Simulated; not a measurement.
# Ru, a composed functional: a self-consistent calculation at fixed positions

Program: an electronic-structure code (development build), plane waves with its own PAW datasets. The system is an isolated atom, molecule or cluster in a periodic box.

## Input

Lengths are in Å, energies in eV and positions fractional. Keys for the starting density, mixing and convergence are left out.

```yaml
crystal:
  lattice:
    - [11.939406, 0.0, 0.0]
    - [0.0, 8.491623, 0.0]
    - [0.0, 0.0, 10.52974]
  atoms:
    - { symbol: Ru, position: [0.410948, 0.45513, 0.399028] }
kpoints:
  mp_grid: { grid: [1, 1, 1], shift: [0.0, 0.0, 0.0] }
magnetization:
  spin_polarized: false
scf:
  occupations: { method: gaussian, width: 0.1374 }
  lower_state_search: "off"
hamiltonian:
  pseudopotentials: { kind: paw }
  xc: { exchange: rpbe, correlation: lyp }
basis:
  ecutwfc: 420
```

## Result

- Free energy: -5876.4662 eV per cell, -5876.4662 eV per atom (its zero depends on the PAW datasets)
- Energy extrapolated to zero smearing: -5876.2845 eV per cell
- Valence electrons: 16
- k-points at the start of the run: 1
- Spin: not polarised

Electrons near each atom are the smooth valence density's integral over a sphere (radii in Å: Ru 1.40). The spheres may overlap, only waves up to 11 Å⁻¹ are summed, and the values aren't ionic charges.

| Atom | Electrons |
|---|---|
| Ru 1 | 14.55 |

Long-wave Fourier components of the smooth valence density, as its integral over the cell times exp(-iG·r), in electrons:

| h k l | d, Å | Re | Im |
|---|---|---|---|
| 1 0 0 | 11.939 | -13.1 | -8.17 |
| 0 0 1 | 10.530 | -12.3 | -9.03 |
| 0 1 0 | 8.492 | -14.3 | -4.13 |
| 1 0 1 | 7.897 | 5.41 | 13.7 |
| 1 0 -1 | 7.897 | 14.7 | -1.10 |
| 1 1 0 | 6.920 | 9.55 | 10.7 |
| 1 -1 0 | 6.920 | 13.8 | 3.93 |
| 0 1 1 | 6.610 | 8.64 | 11.3 |
| 0 1 -1 | 6.610 | 13.3 | -4.90 |
| 2 0 0 | 5.970 | 6.05 | 12.5 |
| 1 1 1 | 5.783 | -1.30 | -13.7 |
| 1 1 -1 | 5.783 | -13.4 | -2.82 |
| 1 -1 1 | 5.783 | -8.40 | -10.9 |
| 1 -1 -1 | 5.783 | -12.9 | 4.79 |

This state isn't known to be the ground state.
